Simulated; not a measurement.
# Rh2Si2OAlMg3, a composed functional: a self-consistent calculation at fixed positions

Program: an electronic-structure code (development build), plane waves with its own PAW datasets. The cell is a stack of two films. It was generated, and needn't be a real material.

## Input

Lengths are in Å, energies in eV and positions fractional. Keys for the starting density, mixing and convergence are left out.

```yaml
crystal:
  lattice:
    - [4.162767, -0.036025, -0.028663]
    - [2.038315, 4.868166, 0.002597]
    - [-0.057025, 0.028171, 8.324753]
  atoms:
    - { symbol: Rh, position: [0.816067, 0.085653, 0.052508] }
    - { symbol: Rh, position: [0.362122, 0.909098, 0.220079] }
    - { symbol: Si, position: [0.219171, 0.266948, 0.106148] }
    - { symbol: Si, position: [0.002226, 0.72262, 0.186487] }
    - { symbol: O, position: [0.680196, 0.346857, 0.340903] }
    - { symbol: Al, position: [0.839005, 0.354794, 0.605105] }
    - { symbol: Mg, position: [0.213359, 0.582331, 0.870772] }
    - { symbol: Mg, position: [0.52681, 0.959054, 0.73855] }
    - { symbol: Mg, position: [0.154618, 0.759951, 0.4842] }
kpoints:
  mp_grid: { grid: [5, 4, 2], shift: [0.0, 0.5, 0.0] }
magnetization:
  spin_polarized: false
scf:
  occupations: { method: gaussian, width: 0.1871 }
  lower_state_search: "off"
hamiltonian:
  pseudopotentials: { kind: paw }
  xc: { exchange: { pbe: 0.14, slater: 0.86 }, correlation: pbe }
basis:
  ecutwfc: 420
```

## Result

- Free energy: -20439.3119 eV per cell, -2271.0347 eV per atom (its zero depends on the PAW datasets)
- Energy extrapolated to zero smearing: -20439.2732 eV per cell
- Valence electrons: 81
- k-points at the start of the run: 20
- Spin: not polarised

Electrons near each atom are the smooth valence density's integral over a sphere (radii in Å: Rh 1.40, Si 1.40, O 0.95, Al 1.40, Mg 1.40). The spheres may overlap, only waves up to 11 Å⁻¹ are summed, and the values aren't ionic charges.

| Atom | Electrons |
|---|---|
| Rh 1 | 16.68 |
| Rh 2 | 16.88 |
| Si 3 | 4.52 |
| Si 4 | 4.43 |
| O 5 | 5.29 |
| Al 6 | 1.75 |
| Mg 7 | 8.92 |
| Mg 8 | 8.85 |
| Mg 9 | 8.95 |

Long-wave Fourier components of the smooth valence density, as its integral over the cell times exp(-iG·r), in electrons:

| h k l | d, Å | Re | Im |
|---|---|---|---|
| 0 0 1 | 8.324 | 13.5 | -14.3 |
| 0 1 0 | 4.886 | 20.7 | 9.38 |
| 0 1 1 | 4.226 | 7.27 | -17.8 |
| 0 1 -1 | 4.201 | 10.6 | 1.37 |
| 0 0 2 | 4.162 | -5.16 | -4.44 |
| 1 0 0 | 3.853 | -3.98 | -7.25 |
| 1 1 0 | 3.805 | 13.0 | 5.36 |
| 1 0 -1 | 3.517 | 2.04 | 5.79 |
| 1 0 1 | 3.477 | 2.52 | 5.55 |
| 1 1 -1 | 3.474 | 13.0 | 17.8 |
| 1 1 1 | 3.448 | -12.0 | -3.91 |
| 0 1 2 | 3.179 | -9.38 | -23.1 |
| 0 1 -2 | 3.158 | -3.00 | 13.6 |
| 1 0 -2 | 2.849 | 13.3 | 5.91 |

This state isn't known to be the ground state.
